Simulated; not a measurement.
# Lu2Co4F6FeSn, PBE: a self-consistent calculation at fixed positions

Program: an electronic-structure code (development build), plane waves with its own PAW datasets. The cell is a stack of two films. It was generated, and needn't be a real material.

## Input

Lengths are in Å, energies in eV and positions fractional. Keys for the starting density, mixing and convergence are left out.

```yaml
crystal:
  lattice:
    - [5.232256, 0.079926, 0.090967]
    - [-2.688144, -4.691881, -0.142729]
    - [0.161671, 0.191813, 9.36632]
  atoms:
    - { symbol: Lu, position: [0.233224, 0.741789, 0.228151] }
    - { symbol: Lu, position: [0.851659, 0.053195, 0.347905] }
    - { symbol: Co, position: [0.240389, 0.263219, 0.074866] }
    - { symbol: Co, position: [0.528004, 0.42371, 0.308159] }
    - { symbol: Co, position: [0.721432, 0.258259, 0.100703] }
    - { symbol: Co, position: [0.697977, 0.740957, 0.066109] }
    - { symbol: F, position: [0.265132, 0.320188, 0.911634] }
    - { symbol: F, position: [0.177501, 0.121219, 0.517871] }
    - { symbol: F, position: [0.780144, 0.176735, 0.732486] }
    - { symbol: F, position: [0.429675, 0.850124, 0.960216] }
    - { symbol: F, position: [0.920778, 0.77234, 0.828782] }
    - { symbol: F, position: [0.245606, 0.654588, 0.647462] }
    - { symbol: Fe, position: [0.521001, 0.463683, 0.683149] }
    - { symbol: Sn, position: [0.886814, 0.091158, 0.908408] }
kpoints:
  mp_grid: { grid: [4, 4, 2], shift: [0.5, 0.0, 0.5] }
magnetization:
  spin_polarized: false
scf:
  occupations: { method: fermi_dirac }
  lower_state_search: "off"
hamiltonian:
  pseudopotentials: { kind: paw }
  xc: pbe
basis:
  ecutwfc: 420
```

## Result

- Free energy: -65311.0721 eV per cell, -4665.0766 eV per atom (its zero depends on the PAW datasets)
- Energy extrapolated to zero smearing: -65310.6671 eV per cell
- Valence electrons: 190
- k-points at the start of the run: 16
- Spin: not polarised

Electrons near each atom are the smooth valence density's integral over a sphere (radii in Å: Lu 1.40, Co 1.39, F 0.96, Fe 1.40, Sn 1.40). The spheres may overlap, only waves up to 11 Å⁻¹ are summed, and the values aren't ionic charges.

| Atom | Electrons |
|---|---|
| Lu 1 | 22.84 |
| Lu 2 | 22.83 |
| Co 3 | 18.27 |
| Co 4 | 16.35 |
| Co 5 | 16.79 |
| Co 6 | 16.81 |
| F 7 | 7.15 |
| F 8 | 6.63 |
| F 9 | 6.71 |
| F 10 | 6.70 |
| F 11 | 6.71 |
| F 12 | 6.57 |
| Fe 13 | 14.77 |
| Sn 14 | 13.87 |

Long-wave Fourier components of the smooth valence density, as its integral over the cell times exp(-iG·r), in electrons:

| h k l | d, Å | Re | Im |
|---|---|---|---|
| 0 0 1 | 9.356 | 35.2 | -36.6 |
| 0 0 2 | 4.678 | -16.7 | -9.19 |
| 0 1 0 | 4.647 | 4.01 | -15.5 |
| 1 -1 0 | 4.616 | 26.9 | 23.0 |
| 1 0 0 | 4.500 | -8.33 | 9.23 |
| 0 1 -1 | 4.231 | -0.13 | 6.47 |
| 1 -1 1 | 4.224 | 2.72 | 16.2 |
| 0 1 1 | 4.096 | 5.19 | -8.43 |
| 1 0 1 | 4.070 | -2.40 | 6.86 |
| 1 -1 -1 | 4.060 | -1.81 | -2.69 |
| 1 0 -1 | 4.041 | -0.59 | 4.02 |
| 1 -1 2 | 3.371 | 4.53 | 22.5 |
| 0 1 -2 | 3.366 | 13.7 | -43.5 |
| 1 0 2 | 3.258 | -8.71 | 22.0 |

This state isn't known to be the ground state.
